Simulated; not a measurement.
# Mo10Al10B10, a composed functional: a self-consistent calculation at fixed positions

Program: an electronic-structure code (development build), plane waves with its own PAW datasets. The cell is a slab in vacuum. It was generated, and needn't be a real material.

## Input

Lengths are in Å, energies in eV and positions fractional. Keys for the starting density, mixing and convergence are left out.

```yaml
crystal:
  lattice:
    - [3.150538, 0.0, 0.0]
    - [-0.0492, 3.296772, 0.0]
    - [0.0, 0.0, 52.20765211]
  atoms:
    - { symbol: Mo, position: [0.679443, 0.261296, 0.19662898] }
    - { symbol: Mo, position: [0.66853, 0.659322, 0.33839035] }
    - { symbol: Mo, position: [0.611009, 0.179456, 0.47615686] }
    - { symbol: Mo, position: [0.58435, 0.533418, 0.61841419] }
    - { symbol: Mo, position: [0.477182, 0.975303, 0.76096347] }
    - { symbol: Mo, position: [0.231835, 0.24698, 0.25119973] }
    - { symbol: Mo, position: [0.139482, 0.638148, 0.38986024] }
    - { symbol: Mo, position: [0.085763, 0.122598, 0.5281227] }
    - { symbol: Mo, position: [0.062194, 0.537269, 0.66994935] }
    - { symbol: Mo, position: [0.910065, 0.971032, 0.81072969] }
    - { symbol: Al, position: [0.706356, 0.626018, 0.27847468] }
    - { symbol: Al, position: [0.64371, 0.201007, 0.41589121] }
    - { symbol: Al, position: [0.572304, 0.549473, 0.55947683] }
    - { symbol: Al, position: [0.510149, 0.959859, 0.69932963] }
    - { symbol: Al, position: [0.501494, 0.394658, 0.83718862] }
    - { symbol: Al, position: [0.250372, 0.71615, 0.16281138] }
    - { symbol: Al, position: [0.181093, 0.161869, 0.31098575] }
    - { symbol: Al, position: [0.063893, 0.636004, 0.45336276] }
    - { symbol: Al, position: [0.984713, 0.047817, 0.58744086] }
    - { symbol: Al, position: [0.961858, 0.456324, 0.72799362] }
    - { symbol: B, position: [0.703591, 0.768404, 0.23372154] }
    - { symbol: B, position: [0.58797, 0.117055, 0.37175552] }
    - { symbol: B, position: [0.625446, 0.603637, 0.51197189] }
    - { symbol: B, position: [0.540784, 0.020479, 0.65305687] }
    - { symbol: B, position: [0.455791, 0.403078, 0.79626985] }
    - { symbol: B, position: [0.197899, 0.680337, 0.20888285] }
    - { symbol: B, position: [0.175841, 0.179154, 0.35141853] }
    - { symbol: B, position: [0.159577, 0.710987, 0.49981322] }
    - { symbol: B, position: [0.058685, 0.985102, 0.63504373] }
    - { symbol: B, position: [0.93522, 0.502354, 0.77762293] }
kpoints:
  mp_grid: { grid: [6, 6, 1], shift: [0.0, 0.0, 0.0] }
magnetization:
  spin_polarized: false
scf:
  occupations: { method: fermi_dirac, width: 0.0254 }
  lower_state_search: "off"
hamiltonian:
  pseudopotentials: { kind: paw }
  xc: { exchange: r2scan, correlation: pbe }
efield:
  axis: 3
  dipole_correction: true
basis:
  ecutwfc: 500
```

## Result

- Free energy: -56642.9659 eV per cell, -1888.0989 eV per atom (its zero depends on the PAW datasets)
- Energy extrapolated to zero smearing: -56642.9575 eV per cell
- Valence electrons: 200
- k-points at the start of the run: 20
- Spin: not polarised

Electrons near each atom are the smooth valence density's integral over a sphere (radii in Å: Mo 1.40, Al 1.40, B 1.15). The spheres may overlap, only waves up to 11 Å⁻¹ are summed, and the values aren't ionic charges.

| Atom | Electrons |
|---|---|
| Mo 1 | 12.72 |
| Mo 2 | 12.86 |
| Mo 3 | 12.82 |
| Mo 4 | 12.74 |
| Mo 5 | 12.68 |
| Mo 6 | 12.73 |
| Mo 7 | 12.75 |
| Mo 8 | 12.92 |
| Mo 9 | 12.77 |
| Mo 10 | 12.98 |
| Al 11 | 2.44 |
| Al 12 | 2.36 |
| Al 13 | 2.31 |
| Al 14 | 2.37 |
| Al 15 | 2.31 |
| Al 16 | 1.86 |
| Al 17 | 2.45 |
| Al 18 | 2.48 |
| Al 19 | 2.33 |
| Al 20 | 2.18 |
| B 21 | 2.81 |
| B 22 | 3.10 |
| B 23 | 3.26 |
| B 24 | 3.08 |
| B 25 | 3.23 |
| B 26 | 2.94 |
| B 27 | 3.19 |
| B 28 | 3.36 |
| B 29 | 3.10 |
| B 30 | 3.06 |

Long-wave Fourier components of the smooth valence density, as the integral over the cell of the density times exp(-iG·r), in electrons:

| h k l | d, Å | Re | Im |
|---|---|---|---|
| 0 0 1 | 52.208 | -73.8 | 1.70 |
| 0 0 2 | 26.104 | -44.7 | 3.20 |
| 0 0 3 | 17.403 | -11.5 | -0.12 |
| 0 0 4 | 13.052 | 15.0 | -2.93 |
| 0 0 5 | 10.441 | 27.7 | -3.56 |
| 0 0 6 | 8.701 | 24.5 | -0.05 |
| 0 0 7 | 7.458 | -57.8 | 10.4 |
| 0 0 8 | 6.526 | 15.8 | -5.90 |
| 0 0 9 | 5.801 | 1.62 | -2.65 |
| 0 0 10 | 5.221 | 1.01 | 2.31 |
| 0 0 11 | 4.746 | 4.65 | 1.96 |
| 0 0 12 | 4.351 | 6.45 | -5.87 |
| 0 0 13 | 4.016 | 3.05 | -2.37 |
| 0 0 14 | 3.729 | -42.1 | 17.1 |

This state isn't known to be the ground state.
